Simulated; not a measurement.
# F4Bi2, LDA with spin-orbit coupling: a self-consistent calculation at fixed positions

Program: an electronic-structure code (development build), plane waves with its own PAW datasets. The cell is a known structure type with other elements put in, then strained and with its atoms displaced. It was generated, and needn't be a real material.

## Input

Lengths are in Å, energies in eV and positions fractional. Keys for the starting density, mixing and convergence are left out.

```yaml
crystal:
  lattice:
    - [5.506459, -0.026654, 0.152244]
    - [-0.026654, 5.259562, 0.042707]
    - [0.100966, 0.028322, 3.694992]
  atoms:
    - { symbol: F, position: [0.29131, 0.302733, 0.007944] }
    - { symbol: F, position: [0.192866, 0.807226, 0.496719] }
    - { symbol: F, position: [0.719203, 0.706961, 0.022847] }
    - { symbol: F, position: [0.784181, 0.186436, 0.511782] }
    - { symbol: Bi, position: [0.995323, 0.996077, 0.996896] }
    - { symbol: Bi, position: [0.502573, 0.505164, 0.486415] }
kpoints:
  mp_grid: { grid: [3, 4, 5], shift: [0.0, 0.0, 0.5] }
magnetization:
  noncollinear: true
  spin_orbit: true
scf:
  occupations: { method: methfessel_paxton, width: 0.2384 }
hamiltonian:
  pseudopotentials: { kind: paw_fr }
  xc: lda
basis:
  ecutwfc: 420
```

## Result

- Free energy: -27425.2251 eV per cell, -4570.8708 eV per atom (its zero depends on the PAW datasets)
- Energy extrapolated to zero smearing: -27425.2252 eV per cell
- Valence electrons: 58
- k-points at the start of the run: 31
- Spin: spinor wavefunctions, with every site's spin moment under 0.01 μB

Electrons near each atom are the smooth valence density's integral over a sphere (radii in Å: F 0.96, Bi 1.40). The spheres may overlap, only waves up to 11 Å⁻¹ are summed, and the values aren't ionic charges.

| Atom | Electrons |
|---|---|
| F 1 | 6.66 |
| F 2 | 6.67 |
| F 3 | 6.70 |
| F 4 | 6.66 |
| Bi 5 | 12.77 |
| Bi 6 | 12.75 |

Long-wave Fourier components of the smooth valence density, as its integral over the cell times exp(-iG·r), in electrons:

| h k l | d, Å | Re | Im |
|---|---|---|---|
| 1 0 0 | 5.500 | 0.71 | 0.88 |
| 0 1 0 | 5.259 | 0.93 | 0.85 |
| 1 -1 0 | 3.821 | 22.0 | -0.31 |
| 1 1 0 | 3.781 | 20.8 | 1.81 |
| 0 0 1 | 3.690 | -0.04 | -1.44 |
| 1 0 1 | 3.146 | 10.9 | 1.02 |
| 0 1 1 | 3.044 | 9.66 | 1.11 |
| 0 1 -1 | 2.998 | 7.53 | -1.35 |
| 1 0 -1 | 2.989 | 10.2 | -1.16 |
| 2 0 0 | 2.750 | -3.55 | -0.46 |
| 1 1 1 | 2.709 | -19.2 | 1.06 |
| 1 -1 1 | 2.690 | 17.9 | -1.34 |
| 0 2 0 | 2.629 | -1.99 | 0.08 |
| 1 -1 -1 | 2.620 | 18.2 | 1.95 |

This state isn't known to be the ground state.
